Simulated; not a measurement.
# CH4, Hartree-Fock: a self-consistent calculation at fixed positions

Program: an electronic-structure code (development build), plane waves with its own PAW datasets. The system is an isolated atom, molecule or cluster in a periodic box.

## Input

Lengths are in Å, energies in eV and positions fractional. Keys for the starting density, mixing and convergence are left out.

```yaml
crystal:
  lattice:
    - [10.933383, 0.0, 0.0]
    - [0.0, 10.763267, 0.0]
    - [0.0, 0.0, 10.971071]
  atoms:
    - { symbol: C, position: [0.497165039, 0.516365416, 0.483021537] }
    - { symbol: H, position: [0.42255744, 0.57076396, 0.463107064] }
    - { symbol: H, position: [0.57744256, 0.558680494, 0.472628998] }
    - { symbol: H, position: [0.496879036, 0.42923604, 0.421105844] }
    - { symbol: H, position: [0.487473502, 0.468867547, 0.578894156] }
kpoints:
  mp_grid: { grid: [1, 1, 1], shift: [0, 0, 0] }
magnetization:
  spin_polarized: false
scf:
  occupations: { method: gaussian, width: 0.0388 }
hamiltonian:
  pseudopotentials: { kind: paw }
  xc: hf
basis:
  ecutwfc: 420
```

## Result

- Free energy: -308.3491 eV per cell, -61.6698 eV per atom (its zero depends on the PAW datasets)
- Valence electrons: 8
- k-points at the start of the run: 1
- Spin: not polarised

Electrons near each atom are the smooth valence density's integral over a sphere (radii in Å: C 1.06, H 0.66). The spheres may overlap, only waves up to 11 Å⁻¹ are summed, and the values aren't ionic charges.

| Atom | Electrons |
|---|---|
| C 1 | 4.60 |
| H 2 | 0.97 |
| H 3 | 1.02 |
| H 4 | 0.81 |
| H 5 | 0.79 |

Long-wave Fourier components of the smooth valence density, as its integral over the cell times exp(-iG·r), in electrons:

| h k l | d, Å | Re | Im |
|---|---|---|---|
| 0 0 1 | 10.971 | -7.42 | -0.79 |
| 1 0 0 | 10.933 | -7.50 | -0.17 |
| 0 1 0 | 10.763 | -7.43 | 0.55 |
| 1 0 1 | 7.744 | 6.94 | 0.87 |
| 1 0 -1 | 7.744 | 6.96 | -0.58 |
| 0 1 1 | 7.683 | 6.97 | 0.12 |
| 0 1 -1 | 7.683 | 6.82 | -1.27 |
| 1 1 0 | 7.670 | 6.98 | -0.31 |
| 1 -1 0 | 7.670 | 6.95 | 0.60 |
| 1 1 1 | 6.286 | -6.53 | -0.30 |
| 1 1 -1 | 6.286 | -6.42 | 1.02 |
| 1 -1 1 | 6.286 | -6.39 | -1.23 |
| 1 -1 -1 | 6.286 | -6.51 | 0.02 |
| 0 0 2 | 5.486 | 5.93 | 1.39 |

This state isn't known to be the ground state.
